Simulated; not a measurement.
# Cl6Cs2Pd, r2SCAN: a self-consistent calculation at fixed positions

Program: an electronic-structure code (development build), plane waves with its own PAW datasets. The cell is a known structure type with other elements put in, then strained and with its atoms displaced. It was generated, and needn't be a real material.

## Input

Lengths are in Å, energies in eV and positions fractional. Keys for the starting density, mixing and convergence are left out.

```yaml
crystal:
  lattice:
    - [-3.733574, 3.718634, 4.147656]
    - [3.786095, -3.77744, 4.248527]
    - [3.70396, 3.747826, -4.200939]
  atoms:
    - { symbol: Cl, position: [0.348785, 0.351538, 0.998819] }
    - { symbol: Cl, position: [0.65102, 0.647647, 0.993254] }
    - { symbol: Cl, position: [0.201951, 0.199777, 0.394887] }
    - { symbol: Cl, position: [0.203646, 0.80913, 0.004725] }
    - { symbol: Cl, position: [0.803599, 0.800533, 0.596514] }
    - { symbol: Cl, position: [0.801998, 0.200735, 0.00128] }
    - { symbol: Cs, position: [0.750317, 0.255611, 0.499362] }
    - { symbol: Cs, position: [0.248344, 0.751515, 0.501797] }
    - { symbol: Pd, position: [0.998901, 0.998586, 0.000969] }
kpoints:
  mp_grid: { grid: [3, 3, 4], shift: [0.0, 0.0, 0.5] }
magnetization:
  spin_polarized: false
scf:
  occupations: { method: fermi_dirac }
  lower_state_search: "off"
hamiltonian:
  pseudopotentials: { kind: paw }
  xc: r2scan
basis:
  ecutwfc: 500
```

## Result

- Free energy: -24868.8270 eV per cell, -2763.2030 eV per atom (its zero depends on the PAW datasets)
- Energy extrapolated to zero smearing: -24868.7613 eV per cell
- Valence electrons: 78
- k-points at the start of the run: 18
- Spin: not polarised

Electrons near each atom are the smooth valence density's integral over a sphere (radii in Å: Cl 1.28, Cs 1.40, Pd 1.40). The spheres may overlap, only waves up to 11 Å⁻¹ are summed, and the values aren't ionic charges.

| Atom | Electrons |
|---|---|
| Cl 1 | 6.03 |
| Cl 2 | 6.03 |
| Cl 3 | 6.46 |
| Cl 4 | 6.44 |
| Cl 5 | 6.40 |
| Cl 6 | 6.42 |
| Cs 7 | 6.70 |
| Cs 8 | 6.70 |
| Pd 9 | 18.18 |

Long-wave Fourier components of the smooth valence density, as the integral over the cell of the density times exp(-iG·r), in electrons:

| h k l | d, Å | Re | Im |
|---|---|---|---|
| 0 1 0 | 5.624 | 16.0 | 0.00 |
| 0 1 -1 | 5.618 | 16.5 | 0.21 |
| 1 0 -1 | 5.554 | 16.0 | 0.19 |
| 1 0 0 | 5.540 | 16.0 | -0.01 |
| 1 -1 0 | 5.308 | 16.7 | -0.68 |
| 0 0 1 | 5.267 | 16.5 | -0.23 |
| 1 1 -1 | 4.197 | 20.7 | -0.21 |
| 1 -1 -1 | 3.745 | 16.2 | 0.16 |
| 1 -1 1 | 3.733 | 16.1 | 0.26 |
| 0 2 -1 | 3.323 | 18.8 | 0.10 |
| 1 1 -2 | 3.284 | 18.2 | 0.78 |
| 1 1 0 | 3.281 | 18.4 | -0.20 |
| 2 0 -1 | 3.263 | 18.0 | 0.02 |
| 1 -2 0 | 3.137 | 3.59 | -0.43 |

This state isn't known to be the ground state.
